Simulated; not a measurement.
# F6Cr2K2, r2SCAN +U: a self-consistent calculation at fixed positions

Program: an electronic-structure code (development build), plane waves with its own PAW datasets. The cell is a slab in vacuum. It was generated, and needn't be a real material.

## Input

Lengths are in Å, energies in eV and positions fractional. Keys for the starting density, mixing and convergence are left out.

```yaml
crystal:
  lattice:
    - [6.074253, 0.0, 0.0]
    - [-0.187112, 5.836074, 0.0]
    - [0.0, 0.0, 19.69012425]
  atoms:
    - { symbol: F, position: [0.818507, 0.857415, 0.53918035], spin: 0.0 }
    - { symbol: F, position: [0.406261, 0.435149, 0.56831151], spin: 0.0 }
    - { symbol: F, position: [0.606218, 0.155133, 0.43168849], spin: 0.0 }
    - { symbol: F, position: [0.130439, 0.607463, 0.45973278], spin: 0.0 }
    - { symbol: F, position: [0.6097, 0.655818, 0.43671707], spin: 0.0 }
    - { symbol: F, position: [0.126562, 0.121427, 0.46104708], spin: 0.0 }
    - { symbol: Cr, position: [0.886498, 0.893555, 0.45945385], spin: 3.0 }
    - { symbol: K, position: [0.862323, 0.358455, 0.55073448], spin: 0.0 }
    - { symbol: K, position: [0.350343, 0.899259, 0.55386516], spin: 0.0 }
    - { symbol: Cr, position: [0.370825, 0.365842, 0.44946659], spin: 3.0 }
kpoints:
  mp_grid: { grid: [3, 3, 1], shift: [0.5, 0.0, 0.0] }
magnetization:
  spin_polarized: true
scf:
  occupations: { method: fermi_dirac }
hamiltonian:
  pseudopotentials: { kind: paw }
  xc: r2scan
  hubbard:
    projectors: all-electron-ortho-atomic
    sites: [{ species: Cr, l: d, u_eff: 4.97 }]
efield:
  axis: 3
  dipole_correction: true
basis:
  ecutwfc: 500
```

## Result

- Free energy: -14713.6116 eV per cell, -1471.3612 eV per atom (its zero depends on the PAW datasets)
- Energy extrapolated to zero smearing: -14713.6116 eV per cell
- Valence electrons: 88
- k-points at the start of the run: 5
- Spin: collinear
- Total spin moment of the cell: about 8.0 μB

Electrons near each atom are the smooth valence density's integral over a sphere (radii in Å: F 0.96, Cr 1.40, K 1.40). The spheres may overlap, only waves up to 11 Å⁻¹ are summed, and the values aren't ionic charges. The spin moments are the program's own, from other spheres that don't overlap.

| Atom | Electrons | Spin moment, μB |
|---|---|---|
| F 1 | 6.90 | 0.03 |
| F 2 | 6.68 | 0.02 |
| F 3 | 6.74 | 0.01 |
| F 4 | 6.74 | 0.01 |
| F 5 | 6.71 | -0.01 |
| F 6 | 6.80 | 0.01 |
| Cr 7 | 14.08 | 2.65 |
| K 8 | 7.80 | 0.00 |
| K 9 | 7.81 | 0.00 |
| Cr 10 | 13.05 | 3.09 |

Long-wave Fourier components of the smooth valence density, as its integral over the cell times exp(-iG·r), in electrons:

| h k l | d, Å | Re | Im |
|---|---|---|---|
| 0 0 1 | 19.690 | -82.6 | -6.66 |
| 0 0 2 | 9.845 | 67.7 | 12.5 |
| 0 0 3 | 6.563 | -46.1 | -17.0 |
| 1 0 0 | 6.071 | -3.01 | -0.11 |
| 0 1 0 | 5.836 | 0.12 | -0.70 |
| 1 0 1 | 5.802 | 2.40 | 0.74 |
| 1 0 -1 | 5.802 | 1.17 | -0.48 |
| 0 1 1 | 5.596 | -1.50 | -0.68 |
| 0 1 -1 | 5.596 | 0.38 | 1.22 |
| 1 0 2 | 5.168 | 0.86 | -1.07 |
| 1 0 -2 | 5.168 | 2.20 | 0.74 |
| 0 1 2 | 5.020 | 3.49 | 2.47 |
| 0 1 -2 | 5.020 | -0.02 | -0.70 |
| 0 0 4 | 4.923 | 21.8 | 19.5 |

This state isn't known to be the ground state.
